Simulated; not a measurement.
# Sb4As2S4, PBE: a self-consistent calculation at fixed positions

Program: an electronic-structure code (development build), plane waves with its own PAW datasets. The cell is strained, with displaced atoms. It was generated, and needn't be a real material.

## Input

Lengths are in Å, energies in eV and positions fractional. Keys for the starting density, mixing and convergence are left out.

```yaml
crystal:
  lattice:
    - [-0.04124, 3.902454, -0.055911]
    - [5.361087, -2.007217, 0.012619]
    - [-0.035244, 2.111255, -11.164846]
  atoms:
    - { symbol: Sb, position: [0.006722, 0.769422, 0.829224] }
    - { symbol: Sb, position: [0.056059, 0.246677, 0.170929] }
    - { symbol: Sb, position: [0.849172, 0.222782, 0.61028] }
    - { symbol: Sb, position: [0.158038, 0.752196, 0.384478] }
    - { symbol: As, position: [0.43236, 0.767961, 0.002596] }
    - { symbol: As, position: [0.588215, 0.251505, 0.021793] }
    - { symbol: S, position: [0.167118, 0.194433, 0.760928] }
    - { symbol: S, position: [0.766086, 0.832228, 0.218922] }
    - { symbol: S, position: [0.617036, 0.739884, 0.580596] }
    - { symbol: S, position: [0.397004, 0.206481, 0.418062] }
kpoints:
  mp_grid: { grid: [5, 4, 2], shift: [0.0, 0.0, 0.0] }
magnetization:
  spin_polarized: false
scf:
  occupations: { method: fermi_dirac, width: 0.0665 }
  lower_state_search: "off"
hamiltonian:
  pseudopotentials: { kind: paw }
  xc: pbe
basis:
  ecutwfc: 420
```

## Result

- Free energy: -39258.3064 eV per cell, -3925.8306 eV per atom (its zero depends on the PAW datasets)
- Energy extrapolated to zero smearing: -39258.3024 eV per cell
- Valence electrons: 114
- k-points at the start of the run: 22
- Spin: not polarised

Electrons near each atom are the smooth valence density's integral over a sphere (radii in Å: Sb 1.40, As 1.40, S 1.32). The spheres may overlap, only waves up to 11 Å⁻¹ are summed, and the values aren't ionic charges.

| Atom | Electrons |
|---|---|
| Sb 1 | 13.05 |
| Sb 2 | 13.30 |
| Sb 3 | 12.99 |
| Sb 4 | 12.92 |
| As 5 | 13.91 |
| As 6 | 14.10 |
| S 7 | 5.44 |
| S 8 | 5.44 |
| S 9 | 5.22 |
| S 10 | 5.29 |

Long-wave Fourier components of the smooth valence density, as its integral over the cell times exp(-iG·r), in electrons:

| h k l | d, Å | Re | Im |
|---|---|---|---|
| 0 0 1 | 11.133 | 12.4 | -2.52 |
| 0 0 2 | 5.567 | 11.8 | -4.93 |
| 0 1 0 | 5.340 | 10.1 | -0.17 |
| 0 1 1 | 4.818 | -3.32 | 1.29 |
| 0 1 -1 | 4.811 | 3.63 | -0.42 |
| 0 1 2 | 3.857 | -34.6 | 0.15 |
| 0 1 -2 | 3.850 | 31.3 | 0.53 |
| 0 0 3 | 3.711 | 9.05 | -4.96 |
| 1 -1 1 | 3.655 | 5.80 | -0.24 |
| 1 -1 0 | 3.624 | -12.4 | 2.09 |
| 1 0 1 | 3.607 | -22.8 | 3.14 |
| 1 0 0 | 3.576 | 8.13 | -2.19 |
| 1 -1 2 | 3.339 | 10.6 | -4.21 |
| 1 0 2 | 3.304 | -11.9 | 6.33 |

This state isn't known to be the ground state.
